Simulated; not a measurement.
# Sn2ZnCu6, RPBE +U: a self-consistent calculation at fixed positions

Program: an electronic-structure code (development build), plane waves with its own PAW datasets. The cell is a known structure type with other elements put in, then strained and with its atoms displaced. It was generated, and needn't be a real material.

## Input

Lengths are in Å, energies in eV and positions fractional. Keys for the starting density, mixing and convergence are left out.

```yaml
crystal:
  lattice:
    - [0.076535, 5.06106, 0.031832]
    - [4.615938, -2.460075, 0.144636]
    - [0.914147, -0.035356, -8.226267]
  atoms:
    - { symbol: Sn, position: [0.12803, 0.281185, 0.737821] }
    - { symbol: Sn, position: [0.832998, 0.756593, 0.241596] }
    - { symbol: Zn, position: [0.965028, 0.990303, 0.985082] }
    - { symbol: Cu, position: [0.450292, 0.900864, 0.739589] }
    - { symbol: Cu, position: [0.561798, 0.078878, 0.276838] }
    - { symbol: Cu, position: [0.281004, 0.556093, 0.082019] }
    - { symbol: Cu, position: [0.719914, 0.407123, 0.922243] }
    - { symbol: Cu, position: [0.138307, 0.306657, 0.434235] }
    - { symbol: Cu, position: [0.803826, 0.593591, 0.616156] }
kpoints:
  mp_grid: { grid: [4, 4, 2], shift: [0.5, 0.5, 0.0] }
magnetization:
  spin_polarized: false
scf:
  occupations: { method: fermi_dirac, width: 0.0145 }
  lower_state_search: "off"
hamiltonian:
  pseudopotentials: { kind: paw }
  xc: rpbe
  hubbard:
    projectors: all-electron-ortho-atomic
    sites: [{ species: Cu, l: d, u: 3.91, j: 0.72 }]
basis:
  ecutwfc: 420
```

## Result

- Free energy: -55165.9239 eV per cell, -6129.5471 eV per atom (its zero depends on the PAW datasets)
- Energy extrapolated to zero smearing: -55165.9232 eV per cell
- Valence electrons: 154
- k-points at the start of the run: 16
- Spin: not polarised

Electrons near each atom are the smooth valence density's integral over a sphere (radii in Å: Sn 1.40, Zn 1.40, Cu 1.40). The spheres may overlap, only waves up to 11 Å⁻¹ are summed, and the values aren't ionic charges.

| Atom | Electrons |
|---|---|
| Sn 1 | 12.29 |
| Sn 2 | 12.25 |
| Zn 3 | 11.41 |
| Cu 4 | 18.06 |
| Cu 5 | 18.10 |
| Cu 6 | 18.11 |
| Cu 7 | 18.17 |
| Cu 8 | 18.14 |
| Cu 9 | 18.08 |

Eigenvalues of the Hubbard occupation matrices (for one spin):

- Cu 4 3d: 0.98 0.99 0.99 0.99 0.99
- Cu 5 3d: 0.98 0.99 0.99 0.99 1.00
- Cu 6 3d: 0.98 0.99 0.99 0.99 0.99
- Cu 7 3d: 0.98 0.99 0.99 0.99 0.99
- Cu 8 3d: 0.98 0.99 0.99 0.99 0.99
- Cu 9 3d: 0.98 0.99 0.99 0.99 0.99

Long-wave Fourier components of the smooth valence density, as its integral over the cell times exp(-iG·r), in electrons:

| h k l | d, Å | Re | Im |
|---|---|---|---|
| 0 0 1 | 8.252 | 8.37 | 5.66 |
| 0 1 0 | 4.642 | -12.8 | -7.26 |
| 1 0 0 | 4.502 | 1.08 | 7.97 |
| 1 -1 0 | 4.385 | -3.90 | 8.12 |
| 0 1 1 | 4.184 | -5.67 | -1.26 |
| 0 0 2 | 4.126 | -11.8 | -2.25 |
| 1 0 1 | 3.998 | -10.2 | 4.28 |
| 1 -1 -1 | 3.948 | -16.2 | 4.03 |
| 0 1 -1 | 3.920 | -0.96 | 14.6 |
| 1 0 -1 | 3.908 | -2.55 | 0.82 |
| 1 -1 1 | 3.801 | 6.76 | -3.77 |
| 0 1 2 | 3.208 | -0.96 | 2.64 |
| 1 0 2 | 3.084 | 23.9 | -5.86 |
| 1 -1 -2 | 3.076 | 23.4 | 6.43 |

This state isn't known to be the ground state.
